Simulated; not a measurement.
# CoGa2, a composed functional: a self-consistent calculation at fixed positions

Program: an electronic-structure code (development build), plane waves with its own PAW datasets. The cell is a known structure type with other elements put in, then strained and with its atoms displaced. It was generated, and needn't be a real material.

## Input

Lengths are in Å, energies in eV and positions fractional. Keys for the starting density, mixing and convergence are left out.

```yaml
crystal:
  lattice:
    - [0.024183, 2.738899, 2.74549]
    - [2.740998, 0.018371, 2.751303]
    - [2.710846, 2.714559, 0.048523]
  atoms:
    - { symbol: Co, position: [0.039017, 0.011139, 0.013786], spin: 3.0 }
    - { symbol: Ga, position: [0.2653, 0.281068, 0.218681], spin: 0.0 }
    - { symbol: Ga, position: [0.728537, 0.754885, 0.783132], spin: 0.0 }
kpoints:
  mp_grid: { grid: [6, 6, 6], shift: [0, 0, 0] }
magnetization:
  spin_polarized: true
scf:
  occupations: { method: gaussian, width: 0.2154 }
hamiltonian:
  pseudopotentials: { kind: paw }
  xc: { exchange: pbe, correlation: pbe, exx: { coeff: 0.151 } }
basis:
  ecutwfc: 420
```

## Result

- Free energy: -12691.0459 eV per cell, -4230.3486 eV per atom (its zero depends on the PAW datasets)
- Energy extrapolated to zero smearing: -12691.0416 eV per cell
- Valence electrons: 43
- k-points at the start of the run: 112
- Spin: collinear, with every site's spin moment under 0.01 μB

Electrons near each atom are the smooth valence density's integral over a sphere (radii in Å: Co 1.39, Ga 1.40). The spheres may overlap, only waves up to 11 Å⁻¹ are summed, and the values aren't ionic charges.

| Atom | Electrons |
|---|---|
| Co 1 | 17.49 |
| Ga 2 | 12.55 |
| Ga 3 | 12.59 |

Long-wave Fourier components of the smooth valence density, as its integral over the cell times exp(-iG·r), in electrons:

| h k l | d, Å | Re | Im |
|---|---|---|---|
| 1 1 1 | 3.174 | 11.9 | -5.14 |
| 0 1 0 | 3.146 | 11.4 | -0.73 |
| 1 0 0 | 3.137 | 10.4 | -3.24 |
| 0 0 1 | 3.099 | 16.6 | -1.15 |
| 1 1 0 | 2.724 | -5.30 | -2.20 |
| 1 0 1 | 2.717 | -5.71 | -4.21 |
| 0 1 1 | 2.713 | -5.01 | 0.14 |
| 1 2 1 | 1.942 | 21.5 | -7.07 |
| 2 1 1 | 1.939 | 20.8 | -6.67 |
| 1 -1 0 | 1.922 | 22.4 | 0.16 |
| 1 1 2 | 1.918 | 21.2 | -5.70 |
| 0 1 -1 | 1.909 | 21.9 | -1.22 |
| 1 0 -1 | 1.903 | 21.7 | -1.14 |
| 2 2 1 | 1.657 | 3.76 | -4.78 |

This state isn't known to be the ground state.
